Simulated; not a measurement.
# PdO2Ag2, PBE: a self-consistent calculation at fixed positions

Program: an electronic-structure code (development build), plane waves with its own PAW datasets. The cell is disordered. It was generated, and needn't be a real material.

## Input

Lengths are in Å, energies in eV and positions fractional. Keys for the starting density, mixing and convergence are left out.

```yaml
crystal:
  lattice:
    - [3.815272, 0.420426, -0.495852]
    - [-0.127546, 4.355971, -0.291904]
    - [-0.139673, 0.102944, 4.663438]
  atoms:
    - { symbol: Pd, position: [0.632205, 0.284984, 0.478259] }
    - { symbol: O, position: [0.55196, 0.977558, 0.903594] }
    - { symbol: O, position: [0.713433, 0.679357, 0.154147] }
    - { symbol: Ag, position: [0.051249, 0.240984, 0.031556] }
    - { symbol: Ag, position: [0.17859, 0.817198, 0.498135] }
kpoints:
  mp_grid: { grid: [5, 4, 4], shift: [0.5, 0.5, 0.0] }
magnetization:
  spin_polarized: false
scf:
  occupations: { method: fermi_dirac }
  lower_state_search: "off"
hamiltonian:
  pseudopotentials: { kind: paw }
  xc: pbe
basis:
  ecutwfc: 420
```

## Result

- Free energy: -23281.7609 eV per cell, -4656.3522 eV per atom (its zero depends on the PAW datasets)
- Energy extrapolated to zero smearing: -23281.7048 eV per cell
- Valence electrons: 68
- k-points at the start of the run: 40
- Spin: not polarised

Electrons near each atom are the smooth valence density's integral over a sphere (radii in Å: Pd 1.40, O 0.95, Ag 1.40). The spheres may overlap, only waves up to 11 Å⁻¹ are summed, and the values aren't ionic charges.

| Atom | Electrons |
|---|---|
| Pd 1 | 17.06 |
| O 2 | 5.38 |
| O 3 | 5.36 |
| Ag 4 | 17.97 |
| Ag 5 | 17.95 |

Long-wave Fourier components of the smooth valence density, as its integral over the cell times exp(-iG·r), in electrons:

| h k l | d, Å | Re | Im |
|---|---|---|---|
| 0 0 1 | 4.608 | -7.66 | -6.66 |
| 0 1 0 | 4.349 | 6.92 | -10.0 |
| 1 0 0 | 3.810 | 5.14 | -1.30 |
| 0 1 -1 | 3.212 | 1.60 | -14.6 |
| 1 0 -1 | 3.184 | 7.55 | 5.49 |
| 0 1 1 | 3.115 | -0.59 | -5.90 |
| 1 1 0 | 2.991 | 11.7 | -7.95 |
| 1 -1 0 | 2.756 | -9.05 | -5.95 |
| 1 0 1 | 2.739 | 12.0 | -0.31 |
| 1 1 -1 | 2.687 | -24.7 | -16.8 |
| 1 -1 -1 | 2.465 | 16.4 | 31.4 |
| 1 1 1 | 2.362 | -28.7 | -15.6 |
| 0 0 2 | 2.304 | 27.8 | -1.14 |
| 1 -1 1 | 2.276 | 13.5 | 20.0 |

This state isn't known to be the ground state.
